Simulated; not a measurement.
# PdPtF6, LDA with spin-orbit coupling: a self-consistent calculation at fixed positions

Program: an electronic-structure code (development build), plane waves with its own PAW datasets. The cell is strained, with displaced atoms. It was generated, and needn't be a real material.

## Input

Lengths are in Å, energies in eV and positions fractional. Keys for the starting density, mixing and convergence are left out.

```yaml
crystal:
  lattice:
    - [5.151115, -0.003017, -0.001466]
    - [-2.57817, 4.467462, 0.003983]
    - [0.000353, -2.973744, 4.872074]
  atoms:
    - { symbol: Pd, position: [0.024312, 0.044482, 0.017912], spin: 1, spin_axis: [6.0e-05, -0.52099, 0.85357] }
    - { symbol: Pt, position: [0.519007, 0.943636, 0.450746] }
    - { symbol: F, position: [0.245686, 0.169967, 0.745249] }
    - { symbol: F, position: [0.572207, 0.863106, 0.746251] }
    - { symbol: F, position: [0.869055, 0.448995, 0.729979] }
    - { symbol: F, position: [0.747828, 0.887351, 0.296372] }
    - { symbol: F, position: [0.483305, 0.171013, 0.285886] }
    - { symbol: F, position: [0.104643, 0.582395, 0.284536] }
kpoints:
  mp_grid: { grid: [4, 5, 4], shift: [0.0, 0.5, 0.0] }
magnetization:
  noncollinear: true
  spin_orbit: true
scf:
  occupations: { method: fermi_dirac, width: 0.1273 }
hamiltonian:
  pseudopotentials: { kind: paw_fr }
  xc: lda
basis:
  ecutwfc: 420
```

## Result

- Free energy: -23874.4075 eV per cell, -2984.3009 eV per atom (its zero depends on the PAW datasets)
- Energy extrapolated to zero smearing: -23874.2921 eV per cell
- Valence electrons: 78
- k-points at the start of the run: 80
- Spin: spinor wavefunctions
- Total spin moment of the cell: about (-0.9, -0.8, 0.4) μB

Electrons near each atom are the smooth valence density's integral over a sphere (radii in Å: Pd 1.40, Pt 1.40, F 0.96). The spheres may overlap, only waves up to 11 Å⁻¹ are summed, and the values aren't ionic charges. The spin moments are the program's own, under a smooth weight round each atom that overlaps its neighbours', so an atom can show some of a neighbour's spin and they needn't add up to the total.

| Atom | Electrons | Spin moment (x, y, z), μB |
|---|---|---|
| Pd 1 | 16.80 | -0.53, -0.54, 0.29 |
| Pt 2 | 18.89 | -0.05, -0.04, 0.01 |
| F 3 | 6.59 | -0.09, -0.09, 0.04 |
| F 4 | 6.64 | -0.05, -0.04, 0.03 |
| F 5 | 6.62 | -0.03, -0.02, 0.01 |
| F 6 | 7.20 | -0.04, -0.04, 0.01 |
| F 7 | 6.69 | -0.03, -0.03, 0.01 |
| F 8 | 6.71 | -0.04, -0.04, 0.02 |

Long-wave Fourier components of the smooth valence density, as the integral over the cell of the density times exp(-iG·r), in electrons:

| h k l | d, Å | Re | Im |
|---|---|---|---|
| 0 0 1 | 4.874 | -4.52 | -5.18 |
| 1 -1 0 | 4.271 | -3.96 | 7.83 |
| 0 1 -1 | 4.269 | -3.91 | -2.30 |
| 1 0 0 | 4.266 | -1.87 | 2.18 |
| 0 1 0 | 3.814 | 27.8 | -0.48 |
| 1 -1 1 | 3.808 | 26.5 | 1.19 |
| 1 0 -1 | 3.807 | 24.2 | -7.06 |
| 1 -1 -1 | 2.830 | 19.1 | -6.99 |
| 1 0 1 | 2.828 | 20.8 | -1.98 |
| 0 1 -2 | 2.827 | 19.5 | -4.30 |
| 1 -2 1 | 2.579 | 4.81 | -2.06 |
| 1 1 -1 | 2.576 | 0.40 | -3.04 |
| 2 -1 0 | 2.576 | 7.61 | -8.06 |
| 0 1 1 | 2.448 | 5.26 | -10.0 |

This state isn't known to be the ground state.
